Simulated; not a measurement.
# CaTi, PBE: a self-consistent calculation at fixed positions

Program: an electronic-structure code (development build), plane waves with its own PAW datasets. The cell is a crystal's, with a point defect. It was generated, and needn't be a real material.

## Input

Lengths are in Å, energies in eV and positions fractional. Keys for the starting density, mixing and convergence are left out.

```yaml
crystal:
  lattice:
    - [3.269857, -0.038091, -0.024977]
    - [-1.667916, 2.923968, -0.01443]
    - [-0.040104, -0.049907, 5.298635]
  atoms:
    - { symbol: Ca, position: [0.216682, 0.582955, 0.19969] }
    - { symbol: Ti, position: [0.715367, 0.389937, 0.695315] }
kpoints:
  mp_grid: { grid: [6, 6, 4], shift: [0.5, 0.0, 0.5] }
magnetization:
  spin_polarized: false
scf:
  occupations: { method: fermi_dirac }
  lower_state_search: "off"
hamiltonian:
  pseudopotentials: { kind: paw }
  xc: pbe
basis:
  ecutwfc: 420
```

## Result

- Free energy: -4315.1052 eV per cell, -2157.5526 eV per atom (its zero depends on the PAW datasets)
- Energy extrapolated to zero smearing: -4315.0310 eV per cell
- Valence electrons: 22
- k-points at the start of the run: 72
- Spin: not polarised

Electrons near each atom are the smooth valence density's integral over a sphere (radii in Å: Ca 1.40, Ti 1.40). The spheres may overlap, only waves up to 11 Å⁻¹ are summed, and the values aren't ionic charges.

| Atom | Electrons |
|---|---|
| Ca 1 | 8.61 |
| Ti 2 | 10.56 |

Long-wave Fourier components of the smooth valence density, as its integral over the cell times exp(-iG·r), in electrons:

| h k l | d, Å | Re | Im |
|---|---|---|---|
| 0 0 1 | 5.298 | -0.90 | 1.86 |
| 0 1 0 | 2.904 | -10.1 | -1.74 |
| 1 -1 0 | 2.877 | -6.75 | -2.15 |
| 1 0 0 | 2.821 | -0.41 | 1.46 |
| 0 0 2 | 2.649 | -8.98 | -7.02 |
| 0 1 -1 | 2.567 | -5.76 | 2.66 |
| 1 -1 -1 | 2.533 | -8.65 | 2.61 |
| 0 1 1 | 2.526 | 6.31 | 1.53 |
| 1 -1 1 | 2.524 | 8.54 | 3.34 |
| 1 0 -1 | 2.514 | 10.9 | -1.28 |
| 1 0 1 | 2.467 | -9.19 | -5.59 |
| 0 1 -2 | 1.976 | 6.28 | -3.28 |
| 1 0 -2 | 1.953 | -0.68 | -1.01 |
| 1 -1 -2 | 1.953 | 4.70 | -1.63 |

This state isn't known to be the ground state.
